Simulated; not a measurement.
# Li2Yb2F8, a composed functional: a self-consistent calculation at fixed positions

Program: an electronic-structure code (development build), plane waves with its own PAW datasets. The cell is strained, with displaced atoms. It was generated, and needn't be a real material.

## Input

Lengths are in Å, energies in eV and positions fractional. Keys for the starting density, mixing and convergence are left out.

```yaml
crystal:
  lattice:
    - [-0.065108, 5.341187, -0.091817]
    - [5.129555, -0.065108, 0.035833]
    - [2.495271, 2.732727, -5.504183]
  atoms:
    - { symbol: Li, position: [0.413594, 0.118875, 0.773537] }
    - { symbol: Li, position: [0.614454, 0.939903, 0.250995] }
    - { symbol: Yb, position: [0.845254, 0.625954, 0.733976] }
    - { symbol: Yb, position: [0.159569, 0.376728, 0.272371] }
    - { symbol: F, position: [0.889513, 0.673381, 0.068922] }
    - { symbol: F, position: [0.186469, 0.005022, 0.574723] }
    - { symbol: F, position: [0.577877, 0.263044, 0.082278] }
    - { symbol: F, position: [0.725448, 0.393218, 0.588471] }
    - { symbol: F, position: [0.130602, 0.344831, 0.941365] }
    - { symbol: F, position: [0.807735, 0.964718, 0.421084] }
    - { symbol: F, position: [0.447294, 0.750043, 0.94056] }
    - { symbol: F, position: [0.357451, 0.614965, 0.349792] }
kpoints:
  mp_grid: { grid: [4, 4, 4], shift: [0.5, 0.0, 0.0] }
magnetization:
  spin_polarized: false
scf:
  occupations: { method: fermi_dirac, width: 0.0242 }
  lower_state_search: "off"
hamiltonian:
  pseudopotentials: { kind: paw }
  xc: { exchange: { rpbe: 0.11, pbe: 0.89 }, correlation: pbe }
basis:
  ecutwfc: 420
```

## Result

- Free energy: -34486.6966 eV per cell, -2873.8914 eV per atom (its zero depends on the PAW datasets)
- Energy extrapolated to zero smearing: -34486.6394 eV per cell
- Valence electrons: 110
- k-points at the start of the run: 32
- Spin: not polarised

Electrons near each atom are the smooth valence density's integral over a sphere (radii in Å: Li 1.40, Yb 1.40, F 0.96). The spheres may overlap, only waves up to 11 Å⁻¹ are summed, and the values aren't ionic charges.

| Atom | Electrons |
|---|---|
| Li 1 | 3.51 |
| Li 2 | 4.22 |
| Yb 3 | 22.08 |
| Yb 4 | 22.18 |
| F 5 | 6.65 |
| F 6 | 6.73 |
| F 7 | 6.78 |
| F 8 | 6.79 |
| F 9 | 6.68 |
| F 10 | 6.74 |
| F 11 | 6.76 |
| F 12 | 6.79 |

Long-wave Fourier components of the smooth valence density, as its integral over the cell times exp(-iG·r), in electrons:

| h k l | d, Å | Re | Im |
|---|---|---|---|
| 0 0 1 | 5.473 | -1.66 | -3.24 |
| 1 0 1 | 4.864 | -32.5 | 1.29 |
| 1 0 0 | 4.734 | 15.5 | 1.78 |
| 0 1 0 | 4.667 | -28.5 | 1.45 |
| 0 1 1 | 4.621 | -27.3 | 1.83 |
| 1 -1 0 | 3.744 | 6.65 | 0.33 |
| 1 1 1 | 3.653 | 9.88 | -0.12 |
| 1 -1 1 | 3.140 | 34.4 | -0.19 |
| 1 0 2 | 3.062 | 4.04 | 0.02 |
| 1 1 2 | 3.059 | 26.9 | -6.74 |
| 1 -1 -1 | 3.043 | -42.9 | 2.07 |
| 1 1 0 | 3.019 | -29.0 | -0.03 |
| 0 1 -1 | 2.992 | 10.4 | -0.30 |
| 1 0 -1 | 2.965 | 16.4 | -4.41 |

This state isn't known to be the ground state.
